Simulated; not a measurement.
# F2La2RhS, a composed functional: a self-consistent calculation at fixed positions

Program: an electronic-structure code (development build), plane waves with its own PAW datasets. The cell is a crystal's, with a point defect. It was generated, and needn't be a real material.

## Input

Lengths are in Å, energies in eV and positions fractional. Keys for the starting density, mixing and convergence are left out.

```yaml
crystal:
  lattice:
    - [4.031633, -0.01989, 0.009191]
    - [-0.01989, 3.847967, -0.026204]
    - [0.015857, -0.045209, 6.767642]
  atoms:
    - { symbol: F, position: [0.773432, 0.158291, 0.983049] }
    - { symbol: F, position: [0.28789, 0.727294, 0.977794] }
    - { symbol: La, position: [0.200271, 0.20878, 0.21355] }
    - { symbol: La, position: [0.749674, 0.749428, 0.760993] }
    - { symbol: Rh, position: [0.241753, 0.209921, 0.634547] }
    - { symbol: S, position: [0.791853, 0.710268, 0.342744] }
kpoints:
  mp_grid: { grid: [5, 5, 3], shift: [0.5, 0.5, 0.0] }
magnetization:
  spin_polarized: false
scf:
  occupations: { method: fermi_dirac }
  lower_state_search: "off"
hamiltonian:
  pseudopotentials: { kind: paw }
  xc: { exchange: { rpbe: 0.22, pbe: 0.78 }, correlation: pbe }
basis:
  ecutwfc: 420
```

## Result

- Free energy: -21436.4115 eV per cell, -3572.7352 eV per atom (its zero depends on the PAW datasets)
- Energy extrapolated to zero smearing: -21436.3618 eV per cell
- Valence electrons: 59
- k-points at the start of the run: 38
- Spin: not polarised

Electrons near each atom are the smooth valence density's integral over a sphere (radii in Å: F 0.96, La 1.40, Rh 1.40, S 1.32). The spheres may overlap, only waves up to 11 Å⁻¹ are summed, and the values aren't ionic charges.

| Atom | Electrons |
|---|---|
| F 1 | 6.79 |
| F 2 | 6.75 |
| La 3 | 8.33 |
| La 4 | 8.45 |
| Rh 5 | 16.32 |
| S 6 | 5.50 |

Long-wave Fourier components of the smooth valence density, as its integral over the cell times exp(-iG·r), in electrons:

| h k l | d, Å | Re | Im |
|---|---|---|---|
| 0 0 1 | 6.767 | 2.62 | 9.15 |
| 1 0 0 | 4.031 | 3.03 | -8.92 |
| 0 1 0 | 3.848 | 6.17 | -7.64 |
| 1 0 1 | 3.470 | 1.12 | 3.67 |
| 1 0 -1 | 3.457 | -3.29 | 7.48 |
| 0 0 2 | 3.384 | -0.81 | -7.47 |
| 0 1 -1 | 3.364 | -0.45 | 4.14 |
| 0 1 1 | 3.326 | 2.65 | 7.87 |
| 1 -1 0 | 2.797 | 10.3 | 2.42 |
| 1 1 0 | 2.769 | -8.41 | -3.22 |
| 1 0 2 | 2.598 | -14.1 | -0.52 |
| 1 -1 1 | 2.597 | -14.4 | 11.5 |
| 1 0 -2 | 2.586 | 10.9 | 0.65 |
| 1 -1 -1 | 2.574 | -14.6 | 2.52 |

This state isn't known to be the ground state.
